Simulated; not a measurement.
# MgB11P12, PBE: a self-consistent calculation at fixed positions

Program: an electronic-structure code (development build), plane waves with its own PAW datasets. The cell is a crystal's, with a point defect. It was generated, and needn't be a real material.

## Input

Lengths are in Å, energies in eV and positions fractional. Keys for the starting density, mixing and convergence are left out.

```yaml
crystal:
  lattice:
    - [0.0, 4.59205844, 4.59205844]
    - [4.59205844, 0.0, 4.59205844]
    - [6.88808767, 6.88808767, 0.0]
  atoms:
    - { symbol: Mg, position: [0.0, 0.0, 0.0] }
    - { symbol: B, position: [0.0, 0.0, 0.333333333] }
    - { symbol: B, position: [0.0, 0.0, 0.666666667] }
    - { symbol: B, position: [0.0, 0.5, 0.0] }
    - { symbol: B, position: [0.0, 0.5, 0.333333333] }
    - { symbol: B, position: [0.0, 0.5, 0.666666667] }
    - { symbol: B, position: [0.5, 0.0, 0.0] }
    - { symbol: B, position: [0.5, 0.0, 0.333333333] }
    - { symbol: B, position: [0.5, 0.0, 0.666666667] }
    - { symbol: B, position: [0.5, 0.5, 0.0] }
    - { symbol: B, position: [0.5, 0.5, 0.333333333] }
    - { symbol: B, position: [0.5, 0.5, 0.666666667] }
    - { symbol: P, position: [0.125, 0.125, 0.083333333], spin: 0.25 }
    - { symbol: P, position: [0.125, 0.125, 0.416666667] }
    - { symbol: P, position: [0.125, 0.125, 0.75], spin: 0.25 }
    - { symbol: P, position: [0.125, 0.625, 0.083333333], spin: 0.25 }
    - { symbol: P, position: [0.125, 0.625, 0.416666667] }
    - { symbol: P, position: [0.125, 0.625, 0.75] }
    - { symbol: P, position: [0.625, 0.125, 0.083333333], spin: 0.25 }
    - { symbol: P, position: [0.625, 0.125, 0.416666667] }
    - { symbol: P, position: [0.625, 0.125, 0.75] }
    - { symbol: P, position: [0.625, 0.625, 0.083333333] }
    - { symbol: P, position: [0.625, 0.625, 0.416666667] }
    - { symbol: P, position: [0.625, 0.625, 0.75] }
kpoints:
  mp_grid: { grid: [4, 4, 3], shift: [0.5, 0.5, 0.0] }
magnetization:
  spin_polarized: true
scf:
  occupations: { method: gaussian, width: 0.0149 }
hamiltonian:
  pseudopotentials: { kind: paw }
  xc: pbe
basis:
  ecutwfc: 420
```

## Result

- Free energy: -12708.9462 eV per cell, -529.5394 eV per atom (its zero depends on the PAW datasets)
- Energy extrapolated to zero smearing: -12708.9458 eV per cell
- Valence electrons: 103
- k-points at the start of the run: 16
- Spin: collinear, with every site's spin moment under 0.01 μB

Electrons near each atom are the smooth valence density's integral over a sphere (radii in Å: Mg 1.40, B 1.15, P 1.39). The spheres may overlap, only waves up to 11 Å⁻¹ are summed, and the values aren't ionic charges.

| Atom | Electrons |
|---|---|
| Mg 1 | 11.14 |
| B 2 | 3.19 |
| B 3 | 3.19 |
| B 4 | 3.18 |
| B 5 | 3.19 |
| B 6 | 3.19 |
| B 7 | 3.18 |
| B 8 | 3.19 |
| B 9 | 3.19 |
| B 10 | 3.18 |
| B 11 | 3.20 |
| B 12 | 3.20 |
| P 13 | 5.21 |
| P 14 | 5.10 |
| P 15 | 5.23 |
| P 16 | 5.21 |
| P 17 | 5.11 |
| P 18 | 5.11 |
| P 19 | 5.21 |
| P 20 | 5.11 |
| P 21 | 5.11 |
| P 22 | 5.11 |
| P 23 | 5.11 |
| P 24 | 5.12 |

Long-wave Fourier components of the smooth valence density, as its integral over the cell times exp(-iG·r), in electrons:

| h k l | d, Å | Re | Im |
|---|---|---|---|
| 0 0 1 | 7.954 | 6.77 | -0.01 |
| 1 1 1 | 5.624 | 6.56 | 0.04 |
| 0 1 1 | 5.303 | 6.48 | -0.01 |
| 1 0 1 | 5.303 | 6.48 | -0.01 |
| 0 1 0 | 5.303 | 6.54 | -0.09 |
| 1 0 0 | 5.303 | 6.54 | -0.09 |
| 1 1 2 | 4.592 | 6.37 | 0.09 |
| 1 1 0 | 4.592 | 6.31 | -0.01 |
| 0 0 2 | 3.977 | 6.17 | -0.15 |
| 0 1 2 | 3.858 | 6.08 | -0.01 |
| 1 0 2 | 3.858 | 6.08 | -0.01 |
| 0 1 -1 | 3.858 | 6.16 | -0.05 |
| 1 0 -1 | 3.858 | 6.16 | -0.05 |
| 1 1 3 | 3.247 | 5.97 | 0.00 |

This state isn't known to be the ground state.
